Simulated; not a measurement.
# YSc6Sn6, PBE: a self-consistent calculation at fixed positions

Program: an electronic-structure code (development build), plane waves with its own PAW datasets. The cell is a known structure type with other elements put in, then strained and with its atoms displaced. It was generated, and needn't be a real material.

## Input

Lengths are in Å, energies in eV and positions fractional. Keys for the starting density, mixing and convergence are left out.

```yaml
crystal:
  lattice:
    - [2.88767, 5.087946, 0.009588]
    - [-2.857293, 5.070408, -0.037454]
    - [0.077727, -0.026582, 9.705807]
  atoms:
    - { symbol: "Y", position: [0.970221, 0.013128, 0.489841] }
    - { symbol: Sc, position: [0.464734, 0.494303, 0.254934] }
    - { symbol: Sc, position: [0.518943, 0.994515, 0.265865] }
    - { symbol: Sc, position: [0.968745, 0.51476, 0.262907] }
    - { symbol: Sc, position: [0.02269, 0.512046, 0.759688] }
    - { symbol: Sc, position: [0.492079, 0.970885, 0.770755] }
    - { symbol: Sc, position: [0.52193, 0.437043, 0.739643] }
    - { symbol: Sn, position: [0.984915, 0.041661, 0.186004] }
    - { symbol: Sn, position: [0.997611, 0.998522, 0.834306] }
    - { symbol: Sn, position: [0.675485, 0.645454, 0.990872] }
    - { symbol: Sn, position: [0.339555, 0.314015, 0.005014] }
    - { symbol: Sn, position: [0.682385, 0.632263, 0.499687] }
    - { symbol: Sn, position: [0.329556, 0.359862, 0.51069] }
kpoints:
  mp_grid: { grid: [4, 4, 2], shift: [0.0, 0.5, 0.0] }
magnetization:
  spin_polarized: false
scf:
  occupations: { method: fermi_dirac }
  lower_state_search: "off"
hamiltonian:
  pseudopotentials: { kind: paw }
  xc: pbe
basis:
  ecutwfc: 420
```

## Result

- Free energy: -52812.6887 eV per cell, -4062.5145 eV per atom (its zero depends on the PAW datasets)
- Energy extrapolated to zero smearing: -52812.5019 eV per cell
- Valence electrons: 161
- k-points at the start of the run: 16
- Spin: not polarised

Electrons near each atom are the smooth valence density's integral over a sphere (radii in Å: Y 1.40, Sc 1.40, Sn 1.40). The spheres may overlap, only waves up to 11 Å⁻¹ are summed, and the values aren't ionic charges.

| Atom | Electrons |
|---|---|
| Y 1 | 8.88 |
| Sc 2 | 9.78 |
| Sc 3 | 9.76 |
| Sc 4 | 9.83 |
| Sc 5 | 9.81 |
| Sc 6 | 9.80 |
| Sc 7 | 9.85 |
| Sn 8 | 12.43 |
| Sn 9 | 12.39 |
| Sn 10 | 12.36 |
| Sn 11 | 12.37 |
| Sn 12 | 12.50 |
| Sn 13 | 12.54 |

Long-wave Fourier components of the smooth valence density, as its integral over the cell times exp(-iG·r), in electrons:

| h k l | d, Å | Re | Im |
|---|---|---|---|
| 0 0 1 | 9.705 | 0.85 | -0.25 |
| 1 1 0 | 5.079 | -7.06 | 2.68 |
| 1 0 0 | 5.013 | -8.09 | 4.02 |
| 0 1 0 | 4.987 | -12.7 | -5.63 |
| 0 0 2 | 4.852 | -12.2 | 7.69 |
| 1 1 -1 | 4.510 | 0.49 | -1.69 |
| 1 1 1 | 4.490 | -3.02 | -3.60 |
| 1 0 1 | 4.475 | 3.54 | -2.78 |
| 0 1 -1 | 4.466 | 7.57 | -0.10 |
| 1 0 -1 | 4.434 | -0.35 | 0.32 |
| 0 1 1 | 4.406 | 5.37 | -2.05 |
| 1 1 -2 | 3.518 | -8.77 | 0.68 |
| 0 1 -2 | 3.507 | -6.88 | -4.39 |
| 1 0 2 | 3.507 | -10.5 | 2.86 |

This state isn't known to be the ground state.
